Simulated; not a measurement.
# Te4CdAl2, PBE0: a self-consistent calculation at fixed positions

Program: an electronic-structure code (development build), plane waves with its own PAW datasets. The cell is strained, with displaced atoms. It was generated, and needn't be a real material.

## Input

Lengths are in Å, energies in eV and positions fractional. Keys for the starting density, mixing and convergence are left out.

```yaml
crystal:
  lattice:
    - [-0.016736, 6.109385, -0.120944]
    - [6.073843, -0.016736, -0.025684]
    - [3.054639, 3.16916, -6.187584]
  atoms:
    - { symbol: Te, position: [0.355036, 0.34686, 0.76801] }
    - { symbol: Te, position: [0.617627, 0.126104, 0.252518] }
    - { symbol: Te, position: [0.856227, 0.865008, 0.762282] }
    - { symbol: Te, position: [0.131905, 0.627219, 0.248907] }
    - { symbol: Cd, position: [0.94464, 0.004866, 0.029678] }
    - { symbol: Al, position: [0.756646, 0.251823, 0.483901] }
    - { symbol: Al, position: [0.48947, 0.513585, 0.995678] }
kpoints:
  mp_grid: { grid: [2, 2, 2], shift: [0, 0, 0] }
magnetization:
  spin_polarized: false
scf:
  occupations: { method: fermi_dirac }
hamiltonian:
  pseudopotentials: { kind: paw }
  xc: pbe0
basis:
  ecutwfc: 420
```

## Result

The hybrid ran on the mesh above. Its free energy and density were then corrected to a 4×4×3 mesh, by adding the change that a PBE run showed between the two meshes.

- Free energy: -37270.0708 eV per cell, -5324.2958 eV per atom (its zero depends on the PAW datasets)
- Valence electrons: 90
- k-points at the start of the run: 8
- Spin: not polarised

Electrons near each atom are the smooth valence density's integral over a sphere (radii in Å: Te 1.40, Cd 1.40, Al 1.40). The spheres may overlap, only waves up to 11 Å⁻¹ are summed, and the values aren't ionic charges.

| Atom | Electrons |
|---|---|
| Te 1 | 14.22 |
| Te 2 | 14.37 |
| Te 3 | 14.26 |
| Te 4 | 14.25 |
| Cd 5 | 19.08 |
| Al 6 | 1.99 |
| Al 7 | 2.10 |

Long-wave Fourier components of the smooth valence density, as the integral over the cell of the density times exp(-iG·r), in electrons:

| h k l | d, Å | Re | Im |
|---|---|---|---|
| 0 0 1 | 6.111 | 20.0 | -3.51 |
| 1 0 1 | 5.551 | 14.7 | 1.32 |
| 0 1 1 | 5.458 | 15.7 | -1.11 |
| 0 1 0 | 5.420 | 16.8 | -2.88 |
| 1 0 0 | 5.377 | 13.9 | 6.47 |
| 1 -1 0 | 4.318 | 14.8 | 5.97 |
| 1 1 1 | 4.294 | 16.1 | -1.79 |
| 1 1 2 | 3.571 | 17.2 | -43.9 |
| 1 -1 1 | 3.564 | 18.1 | 46.0 |
| 1 -1 -1 | 3.490 | 16.4 | -34.5 |
| 1 1 0 | 3.458 | 10.6 | 46.1 |
| 1 0 2 | 3.453 | 14.6 | -0.09 |
| 0 1 2 | 3.397 | 12.8 | -5.60 |
| 0 1 -1 | 3.370 | 12.7 | 1.78 |

This state isn't known to be the ground state.
